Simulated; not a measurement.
# AsSeV2, HSE06: a self-consistent calculation at fixed positions

Program: an electronic-structure code (development build), plane waves with its own PAW datasets. The cell is a known structure type with other elements put in, at an estimated volume. It was generated, and needn't be a real material.

## Input

Lengths are in Å, energies in eV and positions fractional. Keys for the starting density, mixing and convergence are left out.

```yaml
crystal:
  lattice:
    - [1.868004, 3.235474, 0.0]
    - [-1.868004, 3.235474, 0.0]
    - [-1.868004, 1.078489, 6.313062]
  atoms:
    - { symbol: As, position: [0.5, 0.0, 0.5] }
    - { symbol: Se, position: [0.0, 0.0, 0.0] }
    - { symbol: V, position: [0.2313, 0.5374, 0.6939] }
    - { symbol: V, position: [0.7687, 0.4626, 0.3061] }
kpoints:
  mp_grid: { grid: [3, 4, 2], shift: [0, 0, 0] }
magnetization:
  spin_polarized: false
scf:
  occupations: { method: fermi_dirac, width: 0.0463 }
hamiltonian:
  pseudopotentials: { kind: paw }
  xc: hse06
basis:
  ecutwfc: 420
```

## Result

The hybrid ran on the mesh above. Its free energy and density were then corrected to a 6×6×3 mesh, by adding the change that a PBE run showed between the two meshes.

- Free energy: -16149.4809 eV per cell, -4037.3702 eV per atom (its zero depends on the PAW datasets)
- Valence electrons: 57
- k-points at the start of the run: 14
- Spin: not polarised

Electrons near each atom are the smooth valence density's integral over a sphere (radii in Å: As 1.40, Se 1.40, V 1.40). The spheres may overlap, only waves up to 11 Å⁻¹ are summed, and the values aren't ionic charges.

| Atom | Electrons |
|---|---|
| As 1 | 14.55 |
| Se 2 | 14.99 |
| V 3 | 11.92 |
| V 4 | 11.92 |

Long-wave Fourier components of the smooth valence density, as its integral over the cell times exp(-iG·r), in electrons:

| h k l | d, Å | Re | Im |
|---|---|---|---|
| 0 0 1 | 6.313 | -7.01 | 0.00 |
| 0 1 1 | 3.189 | 2.87 | 0.00 |
| 1 0 0 | 3.189 | 2.86 | 0.00 |
| 1 1 0 | 3.189 | 2.86 | 0.00 |
| 0 0 2 | 3.156 | 8.77 | 0.00 |
| 0 1 0 | 3.062 | 4.98 | 0.00 |
| 1 0 -1 | 3.062 | 4.97 | 0.00 |
| 1 1 1 | 3.062 | 5.02 | 0.00 |
| 0 1 2 | 2.671 | 32.6 | 0.00 |
| 1 0 1 | 2.671 | 32.6 | 0.00 |
| 1 1 -1 | 2.671 | 32.5 | 0.00 |
| 0 1 -1 | 2.460 | 8.62 | 0.00 |
| 1 1 2 | 2.460 | 8.61 | 0.00 |
| 1 0 -2 | 2.460 | 8.64 | 0.00 |

This state isn't known to be the ground state.
